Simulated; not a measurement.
# YbSi6, r2SCAN: a self-consistent calculation at fixed positions

Program: an electronic-structure code (development build), plane waves with its own PAW datasets. The cell is a known structure type with other elements put in, then strained and with its atoms displaced. It was generated, and needn't be a real material.

## Input

Lengths are in Å, energies in eV and positions fractional. Keys for the starting density, mixing and convergence are left out.

```yaml
crystal:
  lattice:
    - [4.872878, 0.034201, -0.073724]
    - [0.034201, 4.911705, 0.022826]
    - [-0.073724, 0.022826, 4.93747]
  atoms:
    - { symbol: Yb, position: [0.508008, 0.497482, 0.498953] }
    - { symbol: Si, position: [0.992216, 0.990294, 0.289338] }
    - { symbol: Si, position: [0.993894, 0.00215, 0.694917] }
    - { symbol: Si, position: [0.301307, 0.006222, 0.001763] }
    - { symbol: Si, position: [0.712375, 0.999302, 0.998738] }
    - { symbol: Si, position: [0.001922, 0.299175, 0.999016] }
    - { symbol: Si, position: [0.004854, 0.698116, 0.998499] }
kpoints:
  mp_grid: { grid: [4, 4, 4], shift: [0.0, 0.5, 0.0] }
magnetization:
  spin_polarized: false
scf:
  occupations: { method: fermi_dirac, width: 0.0539 }
  lower_state_search: standard
hamiltonian:
  pseudopotentials: { kind: paw }
  xc: r2scan
basis:
  ecutwfc: 500
```

## Result

- Free energy: -17625.3435 eV per cell, -2517.9062 eV per atom (its zero depends on the PAW datasets)
- Energy extrapolated to zero smearing: -17625.3237 eV per cell
- Valence electrons: 48
- k-points at the start of the run: 32
- Spin: not polarised

Electrons near each atom are the smooth valence density's integral over a sphere (radii in Å: Yb 1.40, Si 1.40). The spheres may overlap, only waves up to 11 Å⁻¹ are summed, and the values aren't ionic charges.

| Atom | Electrons |
|---|---|
| Yb 1 | 21.91 |
| Si 2 | 5.08 |
| Si 3 | 4.86 |
| Si 4 | 4.90 |
| Si 5 | 5.15 |
| Si 6 | 5.02 |
| Si 7 | 5.00 |

Long-wave Fourier components of the smooth valence density, as its integral over the cell times exp(-iG·r), in electrons:

| h k l | d, Å | Re | Im |
|---|---|---|---|
| 0 0 1 | 4.936 | -11.5 | -0.19 |
| 0 1 0 | 4.911 | -11.6 | -0.30 |
| 1 0 0 | 4.871 | -11.4 | 1.21 |
| 1 0 -1 | 3.520 | 19.3 | -1.06 |
| 0 1 1 | 3.498 | 19.3 | 0.24 |
| 1 1 0 | 3.483 | 19.1 | -0.30 |
| 0 1 -1 | 3.465 | 18.9 | 0.15 |
| 1 -1 0 | 3.434 | 19.0 | -1.04 |
| 1 0 1 | 3.416 | 19.0 | -0.86 |
| 1 1 -1 | 2.866 | -17.7 | 0.72 |
| 1 -1 -1 | 2.857 | -17.4 | 1.24 |
| 1 1 1 | 2.826 | -17.3 | 0.44 |
| 1 -1 1 | 2.783 | -17.1 | 0.93 |
| 0 0 2 | 2.468 | 16.0 | 0.10 |

This state isn't known to be the ground state.
